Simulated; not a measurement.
# YSi2Tl2, PBE: a self-consistent calculation at fixed positions

Program: an electronic-structure code (development build), plane waves with its own PAW datasets. The cell is a known structure type with other elements put in, at an estimated volume. It was generated, and needn't be a real material.

## Input

Lengths are in Å, energies in eV and positions fractional. Keys for the starting density, mixing and convergence are left out.

```yaml
crystal:
  lattice:
    - [0.0, 4.539337, 0.0]
    - [4.539337, 0.0, 0.0]
    - [2.269669, 2.269669, -5.353398]
  atoms:
    - { symbol: "Y", position: [0.0, 0.0, 0.0] }
    - { symbol: Si, position: [0.375, 0.375, 0.25] }
    - { symbol: Si, position: [0.625, 0.625, 0.75] }
    - { symbol: Tl, position: [0.75, 0.25, 0.5] }
    - { symbol: Tl, position: [0.25, 0.75, 0.5] }
kpoints:
  mp_grid: { grid: [4, 4, 4], shift: [0.0, 0.0, 0.0] }
magnetization:
  spin_polarized: false
scf:
  occupations: { method: fermi_dirac, width: 0.0532 }
  lower_state_search: "off"
hamiltonian:
  pseudopotentials: { kind: paw }
  xc: pbe
basis:
  ecutwfc: 420
```

## Result

- Free energy: -28006.2493 eV per cell, -5601.2499 eV per atom (its zero depends on the PAW datasets)
- Energy extrapolated to zero smearing: -28006.2415 eV per cell
- Valence electrons: 45
- k-points at the start of the run: 13
- Spin: not polarised

Electrons near each atom are the smooth valence density's integral over a sphere (radii in Å: Y 1.40, Si 1.40, Tl 1.40). The spheres may overlap, only waves up to 11 Å⁻¹ are summed, and the values aren't ionic charges.

| Atom | Electrons |
|---|---|
| Y 1 | 8.72 |
| Si 2 | 3.36 |
| Si 3 | 3.36 |
| Tl 4 | 11.59 |
| Tl 5 | 11.59 |

Long-wave Fourier components of the smooth valence density, as its integral over the cell times exp(-iG·r), in electrons:

| h k l | d, Å | Re | Im |
|---|---|---|---|
| 0 0 1 | 5.353 | -12.5 | 0.00 |
| 0 1 0 | 4.179 | 4.05 | 0.00 |
| 0 1 1 | 4.179 | 4.05 | 0.00 |
| 1 0 0 | 4.179 | 4.05 | 0.00 |
| 1 0 1 | 4.179 | 4.05 | 0.00 |
| 1 1 1 | 3.210 | -6.73 | 0.00 |
| 1 -1 0 | 3.210 | -6.73 | 0.00 |
| 0 1 2 | 2.806 | 5.99 | 0.00 |
| 0 1 -1 | 2.806 | 5.99 | 0.00 |
| 1 0 2 | 2.806 | 5.99 | 0.00 |
| 1 0 -1 | 2.806 | 5.99 | 0.00 |
| 1 1 0 | 2.753 | 17.1 | 0.00 |
| 1 1 2 | 2.753 | 17.1 | 0.00 |
| 1 -1 1 | 2.753 | 17.1 | 0.00 |

This state isn't known to be the ground state.
